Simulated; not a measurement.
# Sc2O4Ag2, BLYP: a self-consistent calculation at fixed positions

Program: an electronic-structure code (development build), plane waves with its own PAW datasets. The cell is a known structure type with other elements put in, at an estimated volume. It was generated, and needn't be a real material.

## Input

Lengths are in Å, energies in eV and positions fractional. Keys for the starting density, mixing and convergence are left out.

```yaml
crystal:
  lattice:
    - [1.664672, 2.883294, 0.0]
    - [-1.664672, 2.883294, 0.0]
    - [0.0, 0.0, 11.693488]
  atoms:
    - { symbol: Sc, position: [0.0, 0.0, 0.0] }
    - { symbol: Sc, position: [0.0, 0.0, 0.5] }
    - { symbol: O, position: [0.3333, 0.3334, 0.0894] }
    - { symbol: O, position: [0.6666, 0.6667, 0.5894] }
    - { symbol: O, position: [0.3333, 0.3334, 0.4106] }
    - { symbol: O, position: [0.6667, 0.6667, 0.9106] }
    - { symbol: Ag, position: [0.3333, 0.3334, 0.25] }
    - { symbol: Ag, position: [0.6666, 0.6667, 0.75] }
kpoints:
  mp_grid: { grid: [6, 6, 2], shift: [0.0, 0.0, 0.5] }
magnetization:
  spin_polarized: false
scf:
  occupations: { method: fermi_dirac, width: 0.0748 }
  lower_state_search: "off"
hamiltonian:
  pseudopotentials: { kind: paw }
  xc: blyp
basis:
  ecutwfc: 420
```

## Result

- Free energy: -21780.4592 eV per cell, -2722.5574 eV per atom (its zero depends on the PAW datasets)
- Energy extrapolated to zero smearing: -21780.4592 eV per cell
- Valence electrons: 84
- k-points at the start of the run: 36
- Spin: not polarised

Electrons near each atom are the smooth valence density's integral over a sphere (radii in Å: Sc 1.40, O 0.95, Ag 1.40). The spheres may overlap, only waves up to 11 Å⁻¹ are summed, and the values aren't ionic charges.

| Atom | Electrons |
|---|---|
| Sc 1 | 9.75 |
| Sc 2 | 9.75 |
| O 3 | 5.79 |
| O 4 | 5.79 |
| O 5 | 5.79 |
| O 6 | 5.79 |
| Ag 7 | 18.61 |
| Ag 8 | 18.61 |

Long-wave Fourier components of the smooth valence density, as the integral over the cell of the density times exp(-iG·r), in electrons:

| h k l | d, Å | Re | Im |
|---|---|---|---|
| 0 0 2 | 5.847 | -5.75 | 0.00 |
| 0 0 4 | 2.923 | 26.3 | 0.00 |
| 1 0 0 | 2.883 | -8.93 | -0.01 |
| 0 1 0 | 2.883 | -8.94 | 0.01 |
| 1 1 0 | 2.883 | -8.93 | 0.00 |
| 0 1 1 | 2.800 | -28.6 | 0.01 |
| 0 1 -1 | 2.800 | 28.6 | -0.01 |
| 1 0 1 | 2.800 | -28.6 | -0.01 |
| 1 0 -1 | 2.800 | 28.6 | 0.01 |
| 1 1 1 | 2.799 | 28.6 | 0.00 |
| 1 1 -1 | 2.799 | -28.6 | 0.00 |
| 1 0 2 | 2.586 | 18.6 | 0.00 |
| 1 0 -2 | 2.586 | 18.6 | 0.00 |
| 0 1 2 | 2.586 | 18.6 | 0.00 |

This state isn't known to be the ground state.
